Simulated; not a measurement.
# CdNi, PBE: a self-consistent calculation at fixed positions

Program: an electronic-structure code (development build), plane waves with its own PAW datasets. The cell is a known structure type with other elements put in, then strained and with its atoms displaced. It was generated, and needn't be a real material.

## Input

Lengths are in Å, energies in eV and positions fractional. Keys for the starting density, mixing and convergence are left out.

```yaml
crystal:
  lattice:
    - [2.91833, -0.028578, -0.009305]
    - [-0.028578, 2.942333, 0.085878]
    - [-0.011159, 0.102994, 3.481242]
  atoms:
    - { symbol: Cd, position: [0.99661, 0.928837, 0.033745] }
    - { symbol: Ni, position: [0.469503, 0.458556, 0.53338] }
kpoints:
  mp_grid: { grid: [6, 6, 5], shift: [0.0, 0.5, 0.0] }
magnetization:
  spin_polarized: false
scf:
  occupations: { method: fermi_dirac }
  lower_state_search: "off"
hamiltonian:
  pseudopotentials: { kind: paw }
  xc: pbe
basis:
  ecutwfc: 420
```

## Result

- Free energy: -14094.0156 eV per cell, -7047.0078 eV per atom (its zero depends on the PAW datasets)
- Energy extrapolated to zero smearing: -14093.9985 eV per cell
- Valence electrons: 38
- k-points at the start of the run: 90
- Spin: not polarised

Electrons near each atom are the smooth valence density's integral over a sphere (radii in Å: Cd 1.40, Ni 1.38). The spheres may overlap, only waves up to 11 Å⁻¹ are summed, and the values aren't ionic charges.

| Atom | Electrons |
|---|---|
| Cd 1 | 19.01 |
| Ni 2 | 17.52 |

Long-wave Fourier components of the smooth valence density, as its integral over the cell times exp(-iG·r), in electrons:

| h k l | d, Å | Re | Im |
|---|---|---|---|
| 0 0 1 | 3.477 | 0.15 | -0.07 |
| 0 1 0 | 2.938 | -1.08 | 2.27 |
| 1 0 0 | 2.918 | 0.00 | -2.29 |
| 0 1 1 | 2.312 | 22.2 | 3.11 |
| 1 0 -1 | 2.241 | 20.7 | 6.89 |
| 1 0 1 | 2.229 | 21.6 | -2.18 |
| 0 1 -1 | 2.182 | 18.0 | 11.3 |
| 1 -1 0 | 2.091 | 19.7 | -4.75 |
| 1 1 0 | 2.051 | 18.1 | 8.96 |
| 1 -1 -1 | 1.829 | -1.63 | -3.11 |
| 1 1 1 | 1.796 | -1.57 | -0.27 |
| 1 -1 1 | 1.756 | -2.79 | -2.02 |
| 1 1 -1 | 1.738 | -1.40 | -0.91 |
| 0 0 2 | 1.738 | 15.4 | -6.89 |

This state isn't known to be the ground state.
